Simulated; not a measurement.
# Cl2F2Sr2, revPBE0: a self-consistent calculation at fixed positions

Program: an electronic-structure code (development build), plane waves with its own PAW datasets. The cell is a known structure type with other elements put in, at an estimated volume. It was generated, and needn't be a real material.

## Input

Lengths are in Å, energies in eV and positions fractional. Keys for the starting density, mixing and convergence are left out.

```yaml
crystal:
  lattice:
    - [4.295427, 0.0, 0.0]
    - [0.0, 4.295427, 0.0]
    - [0.0, 0.0, 7.050422]
  atoms:
    - { symbol: Cl, position: [0.25, 0.25, 0.6491] }
    - { symbol: Cl, position: [0.75, 0.75, 0.3509] }
    - { symbol: F, position: [0.75, 0.25, 0.0] }
    - { symbol: F, position: [0.25, 0.75, 0.0] }
    - { symbol: Sr, position: [0.25, 0.25, 0.20445] }
    - { symbol: Sr, position: [0.75, 0.75, 0.79555] }
kpoints:
  mp_grid: { grid: [3, 3, 2], shift: [0, 0, 0] }
magnetization:
  spin_polarized: false
scf:
  occupations: { method: cold, width: 0.1134 }
hamiltonian:
  pseudopotentials: { kind: paw }
  xc: revpbe0
basis:
  ecutwfc: 420
```

## Result

The hybrid ran on the mesh above. Its free energy and density were then corrected to a 4×4×3 mesh, by adding the change that a revPBE run showed between the two meshes.

- Free energy: -10898.2623 eV per cell, -1816.3771 eV per atom (its zero depends on the PAW datasets)
- Valence electrons: 48
- k-points at the start of the run: 6
- Spin: not polarised

Electrons near each atom are the smooth valence density's integral over a sphere (radii in Å: Cl 1.28, F 0.96, Sr 1.40). The spheres may overlap, only waves up to 11 Å⁻¹ are summed, and the values aren't ionic charges.

| Atom | Electrons |
|---|---|
| Cl 1 | 6.27 |
| Cl 2 | 6.27 |
| F 3 | 6.75 |
| F 4 | 6.75 |
| Sr 5 | 7.93 |
| Sr 6 | 7.93 |

Long-wave Fourier components of the smooth valence density, as its integral over the cell times exp(-iG·r), in electrons:

| h k l | d, Å | Re | Im |
|---|---|---|---|
| 0 0 1 | 7.050 | 10.8 | 0.00 |
| 0 1 1 | 3.668 | -3.56 | 0.00 |
| 0 1 -1 | 3.668 | 3.56 | 0.00 |
| 1 0 1 | 3.668 | -3.56 | 0.00 |
| 1 0 -1 | 3.668 | 3.56 | 0.00 |
| 0 0 2 | 3.525 | 0.28 | 0.00 |
| 1 1 0 | 3.037 | -5.44 | 0.00 |
| 1 -1 0 | 3.037 | 5.44 | 0.00 |
| 1 1 1 | 2.789 | 12.1 | 0.00 |
| 1 1 -1 | 2.789 | 12.1 | 0.00 |
| 1 -1 1 | 2.789 | -12.1 | 0.00 |
| 1 -1 -1 | 2.789 | -12.1 | 0.00 |
| 0 1 2 | 2.725 | -10.3 | 0.00 |
| 0 1 -2 | 2.725 | 10.3 | 0.00 |

This state isn't known to be the ground state.
